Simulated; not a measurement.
# O4S2Sc4, HSE06: a self-consistent calculation at fixed positions

Program: an electronic-structure code (development build), plane waves with its own PAW datasets. The cell is strained, with displaced atoms. It was generated, and needn't be a real material.

## Input

Lengths are in Å, energies in eV and positions fractional. Keys for the starting density, mixing and convergence are left out.

```yaml
crystal:
  lattice:
    - [1.747533, 3.05368, 0.024755]
    - [-1.767909, 3.065445, 0.007527]
    - [0.061277, 0.066295, 12.263341]
  atoms:
    - { symbol: O, position: [0.331319, 0.343376, 0.062358] }
    - { symbol: O, position: [0.655916, 0.714942, 0.559742] }
    - { symbol: O, position: [0.315191, 0.323287, 0.429928] }
    - { symbol: O, position: [0.684157, 0.615658, 0.926843] }
    - { symbol: S, position: [0.008004, 0.99201, 0.248027] }
    - { symbol: S, position: [0.04953, 0.029622, 0.746662] }
    - { symbol: Sc, position: [0.327499, 0.351838, 0.896276] }
    - { symbol: Sc, position: [0.622196, 0.657233, 0.396454] }
    - { symbol: Sc, position: [0.328689, 0.323211, 0.605982] }
    - { symbol: Sc, position: [0.684341, 0.63067, 0.108656] }
kpoints:
  mp_grid: { grid: [4, 4, 1], shift: [0, 0, 0] }
magnetization:
  spin_polarized: false
scf:
  occupations: { method: fermi_dirac }
hamiltonian:
  pseudopotentials: { kind: paw }
  xc: hse06
basis:
  ecutwfc: 420
```

## Result

The hybrid ran on the mesh above. Its free energy and density were then corrected to a 6×6×2 mesh, by adding the change that a PBE run showed between the two meshes.

- Free energy: -12638.9577 eV per cell, -1263.8958 eV per atom (its zero depends on the PAW datasets)
- Valence electrons: 80
- k-points at the start of the run: 10
- Spin: not polarised

Electrons near each atom are the smooth valence density's integral over a sphere (radii in Å: O 0.95, S 1.32, Sc 1.40). The spheres may overlap, only waves up to 11 Å⁻¹ are summed, and the values aren't ionic charges.

| Atom | Electrons |
|---|---|
| O 1 | 5.83 |
| O 2 | 5.84 |
| O 3 | 5.83 |
| O 4 | 5.83 |
| S 5 | 5.54 |
| S 6 | 5.54 |
| Sc 7 | 10.09 |
| Sc 8 | 10.01 |
| Sc 9 | 9.94 |
| Sc 10 | 9.82 |

Long-wave Fourier components of the smooth valence density, as the integral over the cell of the density times exp(-iG·r), in electrons:

| h k l | d, Å | Re | Im |
|---|---|---|---|
| 0 0 1 | 12.262 | -0.26 | -0.11 |
| 0 0 2 | 6.131 | 14.0 | 0.48 |
| 0 0 3 | 4.088 | -0.80 | 0.13 |
| 0 0 4 | 3.066 | -18.5 | 1.25 |
| 1 1 0 | 3.059 | -14.7 | -2.62 |
| 0 1 0 | 3.057 | -18.2 | -1.65 |
| 1 0 0 | 3.039 | -16.3 | -2.20 |
| 1 1 1 | 2.976 | -4.26 | -0.94 |
| 0 1 -1 | 2.969 | -11.0 | -2.14 |
| 0 1 1 | 2.964 | 2.90 | -0.76 |
| 1 1 -1 | 2.961 | 8.44 | 2.35 |
| 1 0 1 | 2.960 | 8.95 | 1.71 |
| 1 0 -1 | 2.940 | -5.05 | 0.81 |
| 1 1 2 | 2.749 | -11.6 | 3.21 |

This state isn't known to be the ground state.
